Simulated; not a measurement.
# RhCe2In8, PBE: a self-consistent calculation at fixed positions

Program: an electronic-structure code (development build), plane waves with its own PAW datasets. The cell matches entry 4000239 of the Crystallography Open Database, at 1.018 times its volume per atom.

## Input

Lengths are in Å, energies in eV and positions fractional. Keys for the starting density, mixing and convergence are left out.

```yaml
crystal:
  lattice:
    - [4.695623, 0.0, 0.0]
    - [0.0, 4.695623, 0.0]
    - [0.0, 0.0, 12.32211]
  atoms:
    - { symbol: Rh, position: [0.0, 0.0, 0.0] }
    - { symbol: Ce, position: [0.0, 0.0, 0.30704] }
    - { symbol: Ce, position: [0.0, 0.0, 0.69296] }
    - { symbol: In, position: [0.5, 0.0, 0.5] }
    - { symbol: In, position: [0.0, 0.5, 0.5] }
    - { symbol: In, position: [0.5, 0.0, 0.11944] }
    - { symbol: In, position: [0.0, 0.5, 0.11944] }
    - { symbol: In, position: [0.5, 0.0, 0.88056] }
    - { symbol: In, position: [0.0, 0.5, 0.88056] }
    - { symbol: In, position: [0.5, 0.5, 0.30563] }
    - { symbol: In, position: [0.5, 0.5, 0.69437] }
kpoints:
  mp_grid: { grid: [4, 4, 2], shift: [0.0, 0.0, 0.0] }
magnetization:
  spin_polarized: false
scf:
  occupations: { method: fermi_dirac }
  lower_state_search: "off"
hamiltonian:
  pseudopotentials: { kind: paw }
  xc: pbe
basis:
  ecutwfc: 420
```

## Result

- Free energy: -64341.7654 eV per cell, -5849.2514 eV per atom (its zero depends on the PAW datasets)
- Energy extrapolated to zero smearing: -64341.5210 eV per cell
- Valence electrons: 145
- k-points at the start of the run: 12
- Spin: not polarised

Electrons near each atom are the smooth valence density's integral over a sphere (radii in Å: Rh 1.40, Ce 1.40, In 1.40). The spheres may overlap, only waves up to 11 Å⁻¹ are summed, and the values aren't ionic charges.

| Atom | Electrons |
|---|---|
| Rh 1 | 16.29 |
| Ce 2 | 9.36 |
| Ce 3 | 9.36 |
| In 4 | 11.46 |
| In 5 | 11.46 |
| In 6 | 11.51 |
| In 7 | 11.51 |
| In 8 | 11.51 |
| In 9 | 11.51 |
| In 10 | 11.47 |
| In 11 | 11.47 |

Long-wave Fourier components of the smooth valence density, as its integral over the cell times exp(-iG·r), in electrons:

| h k l | d, Å | Re | Im |
|---|---|---|---|
| 0 0 1 | 12.322 | 11.6 | 0.00 |
| 0 0 2 | 6.161 | 9.44 | 0.00 |
| 0 1 0 | 4.696 | 9.48 | 0.00 |
| 1 0 0 | 4.696 | 9.48 | 0.00 |
| 0 1 1 | 4.388 | 15.2 | 0.00 |
| 0 1 -1 | 4.388 | 15.2 | 0.00 |
| 1 0 1 | 4.388 | 15.2 | 0.00 |
| 1 0 -1 | 4.388 | 15.2 | 0.00 |
| 0 0 3 | 4.107 | -0.88 | 0.00 |
| 0 1 2 | 3.735 | 16.9 | 0.00 |
| 0 1 -2 | 3.735 | 16.9 | 0.00 |
| 1 0 2 | 3.735 | 16.9 | 0.00 |
| 1 0 -2 | 3.735 | 16.9 | 0.00 |
| 1 1 0 | 3.320 | -10.8 | 0.00 |

This state isn't known to be the ground state.
